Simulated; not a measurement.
# Ni2F4, HSE06: a self-consistent calculation at fixed positions

Program: an electronic-structure code (development build), plane waves with its own PAW datasets. The cell matches entry 2100985 of the Crystallography Open Database, at 1.033 times its volume per atom.

## Input

Lengths are in Å, energies in eV and positions fractional. Keys for the starting density, mixing and convergence are left out.

```yaml
crystal:
  lattice:
    - [4.6997927, 0.0, 0.0]
    - [0.0, 4.6997927, 0.0]
    - [0.0, 0.0, 3.11682061]
  atoms:
    - { symbol: Ni, position: [0.0, 0.0, 0.0], spin: 2.0 }
    - { symbol: Ni, position: [0.5, 0.5, 0.5], spin: 2.0 }
    - { symbol: F, position: [0.30356, 0.30356, 0.0] }
    - { symbol: F, position: [0.19644, 0.80356, 0.5] }
    - { symbol: F, position: [0.69644, 0.69644, 0.0] }
    - { symbol: F, position: [0.80356, 0.19644, 0.5] }
kpoints:
  mp_grid: { grid: [2, 2, 4], shift: [0, 0, 0] }
magnetization:
  spin_polarized: true
scf:
  occupations: { method: gaussian, width: 0.0513 }
  lower_state_search: full
hamiltonian:
  pseudopotentials: { kind: paw }
  xc: hse06
basis:
  ecutwfc: 420
```

## Result

The hybrid ran on the mesh above. Its free energy and density were then corrected to a 4×4×6 mesh, by adding the change that a PBE run showed between the two meshes.

- Free energy: -14911.2279 eV per cell, -2485.2046 eV per atom (its zero depends on the PAW datasets)
- Valence electrons: 64
- Spin: collinear
- Total spin moment of the cell: about 0.0 μB

Electrons near each atom are the smooth valence density's integral over a sphere (radii in Å: Ni 1.38, F 0.96). The spheres may overlap, only waves up to 11 Å⁻¹ are summed, and the values aren't ionic charges. The spin moments are the program's own, from other spheres that don't overlap.

| Atom | Electrons | Spin moment, μB |
|---|---|---|
| Ni 1 | 17.45 | -1.77 |
| Ni 2 | 17.45 | 1.77 |
| F 3 | 6.78 | 0.03 |
| F 4 | 6.78 | -0.03 |
| F 5 | 6.78 | 0.03 |
| F 6 | 6.78 | -0.03 |

Long-wave Fourier components of the smooth valence density, as its integral over the cell times exp(-iG·r), in electrons:

| h k l | d, Å | Re | Im |
|---|---|---|---|
| 1 1 0 | 3.323 | 30.4 | 0.00 |
| 1 -1 0 | 3.323 | 30.4 | 0.00 |
| 0 1 1 | 2.598 | 18.3 | 0.00 |
| 0 1 -1 | 2.598 | 18.3 | 0.00 |
| 1 0 1 | 2.598 | 18.3 | 0.00 |
| 1 0 -1 | 2.598 | 18.3 | 0.00 |
| 0 2 0 | 2.350 | 9.01 | 0.00 |
| 2 0 0 | 2.350 | 9.01 | 0.00 |
| 1 1 1 | 2.273 | -16.2 | 0.00 |
| 1 1 -1 | 2.273 | -16.2 | 0.00 |
| 1 -1 1 | 2.273 | 16.2 | 0.00 |
| 1 -1 -1 | 2.273 | 16.2 | 0.00 |
| 1 2 0 | 2.102 | 9.94 | 0.00 |
| 1 -2 0 | 2.102 | -9.94 | 0.00 |

This state isn't known to be the ground state.
